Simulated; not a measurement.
# Pt4Nd2Zn8, a composed functional: a self-consistent calculation at fixed positions

Program: an electronic-structure code (development build), plane waves with its own PAW datasets. The cell is a known structure type with other elements put in, at an estimated volume. It was generated, and needn't be a real material.

## Input

Lengths are in Å, energies in eV and positions fractional. Keys for the starting density, mixing and convergence are left out.

```yaml
crystal:
  lattice:
    - [7.495882, 0.0, 0.0]
    - [0.0, 7.495882, 0.0]
    - [0.0, 0.0, 4.079453]
  atoms:
    - { symbol: Pt, position: [0.27937, 0.27937, 0.0] }
    - { symbol: Pt, position: [0.22063, 0.77937, 0.5] }
    - { symbol: Pt, position: [0.72063, 0.72063, 0.0] }
    - { symbol: Pt, position: [0.77937, 0.22063, 0.5] }
    - { symbol: Nd, position: [0.0, 0.0, 0.0] }
    - { symbol: Nd, position: [0.5, 0.5, 0.5] }
    - { symbol: Zn, position: [0.84397, 0.40724, 0.0] }
    - { symbol: Zn, position: [0.09276, 0.34397, 0.5] }
    - { symbol: Zn, position: [0.15603, 0.59276, 0.0] }
    - { symbol: Zn, position: [0.90724, 0.65603, 0.5] }
    - { symbol: Zn, position: [0.34397, 0.09276, 0.5] }
    - { symbol: Zn, position: [0.59276, 0.15603, 0.0] }
    - { symbol: Zn, position: [0.65603, 0.90724, 0.5] }
    - { symbol: Zn, position: [0.40724, 0.84397, 0.0] }
kpoints:
  mp_grid: { grid: [3, 3, 5], shift: [0.5, 0.5, 0.0] }
magnetization:
  spin_polarized: false
scf:
  occupations: { method: fermi_dirac }
  lower_state_search: standard
hamiltonian:
  pseudopotentials: { kind: paw }
  xc: { exchange: r2scan, correlation: pbesol }
basis:
  ecutwfc: 500
```

## Result

- Free energy: -91561.7162 eV per cell, -6540.1226 eV per atom (its zero depends on the PAW datasets)
- Energy extrapolated to zero smearing: -91561.3340 eV per cell
- Valence electrons: 196
- k-points at the start of the run: 9
- Spin: not polarised

Electrons near each atom are the smooth valence density's integral over a sphere (radii in Å: Pt 1.40, Nd 1.40, Zn 1.40). The spheres may overlap, only waves up to 11 Å⁻¹ are summed, and the values aren't ionic charges.

| Atom | Electrons |
|---|---|
| Pt 1 | 17.31 |
| Pt 2 | 17.31 |
| Pt 3 | 17.31 |
| Pt 4 | 17.31 |
| Nd 5 | 11.54 |
| Nd 6 | 11.54 |
| Zn 7 | 11.56 |
| Zn 8 | 11.56 |
| Zn 9 | 11.56 |
| Zn 10 | 11.56 |
| Zn 11 | 11.56 |
| Zn 12 | 11.56 |
| Zn 13 | 11.56 |
| Zn 14 | 11.56 |

Long-wave Fourier components of the smooth valence density, as its integral over the cell times exp(-iG·r), in electrons:

| h k l | d, Å | Re | Im |
|---|---|---|---|
| 1 1 0 | 5.300 | -15.9 | 0.00 |
| 1 -1 0 | 5.300 | -15.9 | 0.00 |
| 0 2 0 | 3.748 | -31.4 | 0.00 |
| 2 0 0 | 3.748 | -31.4 | 0.00 |
| 0 1 1 | 3.583 | -3.59 | 0.00 |
| 0 1 -1 | 3.583 | -3.59 | 0.00 |
| 1 0 1 | 3.583 | -3.59 | 0.00 |
| 1 0 -1 | 3.583 | -3.59 | 0.00 |
| 1 2 0 | 3.352 | 8.00 | 0.00 |
| 1 -2 0 | 3.352 | -8.00 | 0.00 |
| 2 1 0 | 3.352 | 8.00 | 0.00 |
| 2 -1 0 | 3.352 | -8.00 | 0.00 |
| 1 1 1 | 3.233 | -12.9 | 0.00 |
| 1 1 -1 | 3.233 | -12.9 | 0.00 |

This state isn't known to be the ground state.
